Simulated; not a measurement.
# Y3Ag3Mg3, PBE: a self-consistent calculation at fixed positions

Program: an electronic-structure code (development build), plane waves with its own PAW datasets. The cell matches entry 1509459 of the Crystallography Open Database, at 1.022 times its volume per atom.

## Input

Lengths are in Å, energies in eV and positions fractional. Keys for the starting density, mixing and convergence are left out.

```yaml
crystal:
  lattice:
    - [3.858786, 6.683612, 0.0]
    - [-3.858786, 6.683612, 0.0]
    - [0.0, 0.0, 4.168556]
  atoms:
    - { symbol: "Y", position: [0.595, 0.405, 0.5] }
    - { symbol: "Y", position: [0.405, 0.0, 0.5] }
    - { symbol: "Y", position: [0.0, 0.595, 0.5] }
    - { symbol: Ag, position: [0.3333, 0.3334, 0.0] }
    - { symbol: Ag, position: [0.6667, 0.6666, 0.0] }
    - { symbol: Ag, position: [0.0, 0.0, 0.5] }
    - { symbol: Mg, position: [0.25, 0.75, 0.0] }
    - { symbol: Mg, position: [0.75, 0.0, 0.0] }
    - { symbol: Mg, position: [0.0, 0.25, 0.0] }
kpoints:
  mp_grid: { grid: [3, 3, 4], shift: [0.0, 0.0, 0.0] }
magnetization:
  spin_polarized: false
scf:
  occupations: { method: fermi_dirac }
  lower_state_search: "off"
hamiltonian:
  pseudopotentials: { kind: paw }
  xc: pbe
basis:
  ecutwfc: 420
```

## Result

- Free energy: -40091.9591 eV per cell, -4454.6621 eV per atom (its zero depends on the PAW datasets)
- Energy extrapolated to zero smearing: -40091.8497 eV per cell
- Valence electrons: 120
- k-points at the start of the run: 12
- Spin: not polarised

Electrons near each atom are the smooth valence density's integral over a sphere (radii in Å: Y 1.40, Ag 1.40, Mg 1.40). The spheres may overlap, only waves up to 11 Å⁻¹ are summed, and the values aren't ionic charges.

| Atom | Electrons |
|---|---|
| Y 1 | 8.75 |
| Y 2 | 8.75 |
| Y 3 | 8.75 |
| Ag 4 | 18.13 |
| Ag 5 | 18.13 |
| Ag 6 | 18.16 |
| Mg 7 | 8.97 |
| Mg 8 | 8.98 |
| Mg 9 | 8.97 |

Long-wave Fourier components of the smooth valence density, as its integral over the cell times exp(-iG·r), in electrons:

| h k l | d, Å | Re | Im |
|---|---|---|---|
| 0 1 0 | 6.684 | 3.12 | 0.00 |
| 1 0 0 | 6.684 | 3.14 | 0.00 |
| 1 1 0 | 6.684 | 3.14 | 0.00 |
| 0 0 1 | 4.169 | 18.3 | 0.00 |
| 1 -1 0 | 3.859 | 27.6 | 2.11 |
| 1 2 0 | 3.859 | 27.6 | 2.11 |
| 2 1 0 | 3.859 | 27.6 | -2.11 |
| 0 1 1 | 3.537 | -16.5 | 0.00 |
| 0 1 -1 | 3.537 | -16.5 | 0.00 |
| 1 0 1 | 3.537 | -16.5 | 0.00 |
| 1 0 -1 | 3.537 | -16.5 | 0.00 |
| 1 1 1 | 3.537 | -16.5 | 0.00 |
| 1 1 -1 | 3.537 | -16.5 | 0.00 |
| 0 2 0 | 3.342 | 2.65 | 0.00 |

This state isn't known to be the ground state.
